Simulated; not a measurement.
# Th2, r2SCAN: a self-consistent calculation at fixed positions

Program: an electronic-structure code (development build), plane waves with its own PAW datasets. The cell is a known structure type with other elements put in, at an estimated volume. It was generated, and needn't be a real material.

## Input

Lengths are in Å, energies in eV and positions fractional. Keys for the starting density, mixing and convergence are left out.

```yaml
crystal:
  lattice:
    - [1.891166, 3.275593, 0.0]
    - [-1.891166, 3.275593, 0.0]
    - [0.0, 0.0, 5.937669]
  atoms:
    - { symbol: Th, position: [0.33333, 0.33334, 0.25] }
    - { symbol: Th, position: [0.66666, 0.66667, 0.75] }
kpoints:
  mp_grid: { grid: [6, 6, 3], shift: [0.0, 0.0, 0.0] }
magnetization:
  spin_polarized: false
scf:
  occupations: { method: tetrahedron }
  lower_state_search: "off"
hamiltonian:
  pseudopotentials: { kind: paw }
  xc: r2scan
basis:
  ecutwfc: 500
```

## Result

- Free energy: -26488.8277 eV per cell, -13244.4139 eV per atom (its zero depends on the PAW datasets)
- Valence electrons: 24
- k-points at the start of the run: 14
- Spin: not polarised

Electrons near each atom are the smooth valence density's integral over a sphere (radii in Å: Th 1.40). The spheres may overlap, only waves up to 11 Å⁻¹ are summed, and the values aren't ionic charges.

| Atom | Electrons |
|---|---|
| Th 1 | 8.50 |
| Th 2 | 8.50 |

Long-wave Fourier components of the smooth valence density, as its integral over the cell times exp(-iG·r), in electrons:

| h k l | d, Å | Re | Im |
|---|---|---|---|
| 0 1 0 | 3.276 | -4.43 | 0.00 |
| 1 1 0 | 3.276 | -4.43 | 0.00 |
| 1 0 0 | 3.276 | -4.43 | 0.00 |
| 0 0 2 | 2.969 | -7.18 | 0.00 |
| 0 1 1 | 2.868 | -5.78 | 0.00 |
| 0 1 -1 | 2.868 | 5.78 | 0.00 |
| 1 1 1 | 2.868 | 5.78 | 0.00 |
| 1 1 -1 | 2.868 | -5.78 | 0.00 |
| 1 0 1 | 2.868 | -5.78 | 0.00 |
| 1 0 -1 | 2.868 | 5.78 | 0.00 |
| 0 1 2 | 2.200 | 1.70 | 0.00 |
| 0 1 -2 | 2.200 | 1.70 | 0.00 |
| 1 1 2 | 2.200 | 1.70 | 0.00 |
| 1 1 -2 | 2.200 | 1.70 | 0.00 |

This state isn't known to be the ground state.
